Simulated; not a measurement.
# Cd2, a composed functional: a self-consistent calculation at fixed positions

Program: an electronic-structure code (development build), plane waves with its own PAW datasets. The system is an isolated atom, molecule or cluster in a periodic box.

## Input

Lengths are in Å, energies in eV and positions fractional. Keys for the starting density, mixing and convergence are left out.

```yaml
crystal:
  lattice:
    - [10.287299, 0.0, 0.0]
    - [0.0, 9.035817, 0.0]
    - [0.0, 0.0, 11.493508]
  atoms:
    - { symbol: Cd, position: [0.36498, 0.786281, 0.928025] }
    - { symbol: Cd, position: [0.242715, 0.801423, 0.651894] }
kpoints:
  mp_grid: { grid: [1, 1, 1], shift: [0.0, 0.0, 0.0] }
magnetization:
  spin_polarized: false
scf:
  occupations: { method: fermi_dirac }
  lower_state_search: "off"
hamiltonian:
  pseudopotentials: { kind: paw }
  xc: { exchange: r2scan, correlation: pbe }
basis:
  ecutwfc: 500
```

## Result

- Free energy: -16532.9676 eV per cell, -8266.4838 eV per atom (its zero depends on the PAW datasets)
- Energy extrapolated to zero smearing: -16532.9676 eV per cell
- Valence electrons: 40
- k-points at the start of the run: 1
- Spin: not polarised

Electrons near each atom are the smooth valence density's integral over a sphere (radii in Å: Cd 1.40). The spheres may overlap, only waves up to 11 Å⁻¹ are summed, and the values aren't ionic charges.

| Atom | Electrons |
|---|---|
| Cd 1 | 18.60 |
| Cd 2 | 18.60 |

Long-wave Fourier components of the smooth valence density, as its integral over the cell times exp(-iG·r), in electrons:

| h k l | d, Å | Re | Im |
|---|---|---|---|
| 0 0 1 | 11.493 | 6.21 | 24.2 |
| 1 0 0 | 10.287 | -11.8 | -33.6 |
| 0 1 0 | 9.036 | 10.3 | 36.5 |
| 1 0 1 | 7.665 | 9.68 | -6.47 |
| 1 0 -1 | 7.665 | -32.9 | 2.87 |
| 0 1 1 | 7.104 | -21.7 | 12.6 |
| 0 1 -1 | 7.104 | 22.4 | -0.55 |
| 1 1 0 | 6.789 | 28.2 | -19.9 |
| 1 -1 0 | 6.789 | -33.2 | 2.09 |
| 1 1 1 | 5.845 | 9.68 | 8.25 |
| 1 1 -1 | 5.845 | -10.9 | -28.6 |
| 1 -1 1 | 5.845 | -2.93 | -9.04 |
| 1 -1 -1 | 5.845 | -6.03 | 31.6 |
| 0 0 2 | 5.747 | 5.10 | -2.80 |

This state isn't known to be the ground state.
